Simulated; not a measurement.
# CeRh3, a composed functional: a self-consistent calculation at fixed positions

Program: an electronic-structure code (development build), plane waves with its own PAW datasets. The cell is a known structure type with other elements put in, then strained and with its atoms displaced. It was generated, and needn't be a real material.

## Input

Lengths are in Å, energies in eV and positions fractional. Keys for the starting density, mixing and convergence are left out.

```yaml
crystal:
  lattice:
    - [-0.016335, 3.595196, 3.621514]
    - [3.604862, -0.003325, 3.608504]
    - [3.620039, 3.597363, -0.018502]
  atoms:
    - { symbol: Ce, position: [0.998311, 0.001423, 0.000686] }
    - { symbol: Rh, position: [0.486325, 0.51995, 0.488907] }
    - { symbol: Rh, position: [0.243756, 0.260558, 0.240568] }
    - { symbol: Rh, position: [0.73844, 0.751091, 0.758436] }
kpoints:
  mp_grid: { grid: [4, 4, 4], shift: [0.0, 0.0, 0.0] }
magnetization:
  spin_polarized: false
scf:
  occupations: { method: tetrahedron }
  lower_state_search: "off"
hamiltonian:
  pseudopotentials: { kind: paw }
  xc:
    exchange: { pbe: { weight: 1.0, kappa: 1.224, mu: 0.1853 } }
    correlation: pbesol
basis:
  ecutwfc: 420
```

## Result

- Free energy: -25724.5663 eV per cell, -6431.1416 eV per atom (its zero depends on the PAW datasets)
- Valence electrons: 63
- k-points at the start of the run: 36
- Spin: not polarised

Electrons near each atom are the smooth valence density's integral over a sphere (radii in Å: Ce 1.40, Rh 1.40). The spheres may overlap, only waves up to 11 Å⁻¹ are summed, and the values aren't ionic charges.

| Atom | Electrons |
|---|---|
| Ce 1 | 9.23 |
| Rh 2 | 15.78 |
| Rh 3 | 15.90 |
| Rh 4 | 15.90 |

Long-wave Fourier components of the smooth valence density, as its integral over the cell times exp(-iG·r), in electrons:

| h k l | d, Å | Re | Im |
|---|---|---|---|
| 0 0 1 | 4.187 | -4.75 | -0.95 |
| 1 0 0 | 4.184 | -6.67 | -1.10 |
| 0 1 0 | 4.164 | -6.97 | 1.63 |
| 1 1 1 | 4.159 | -6.54 | -0.43 |
| 1 1 0 | 3.624 | -6.33 | -0.96 |
| 0 1 1 | 3.620 | -6.34 | 0.06 |
| 1 0 1 | 3.598 | -6.44 | 0.48 |
| 1 0 -1 | 2.573 | 31.0 | 1.17 |
| 0 1 -1 | 2.555 | 30.6 | -2.52 |
| 1 -1 0 | 2.553 | 30.5 | 3.68 |
| 1 1 2 | 2.552 | 30.7 | 1.36 |
| 2 1 1 | 2.551 | 30.6 | 2.52 |
| 1 2 1 | 2.550 | 30.7 | -1.17 |
| 1 1 -1 | 2.190 | -6.97 | 0.82 |

This state isn't known to be the ground state.
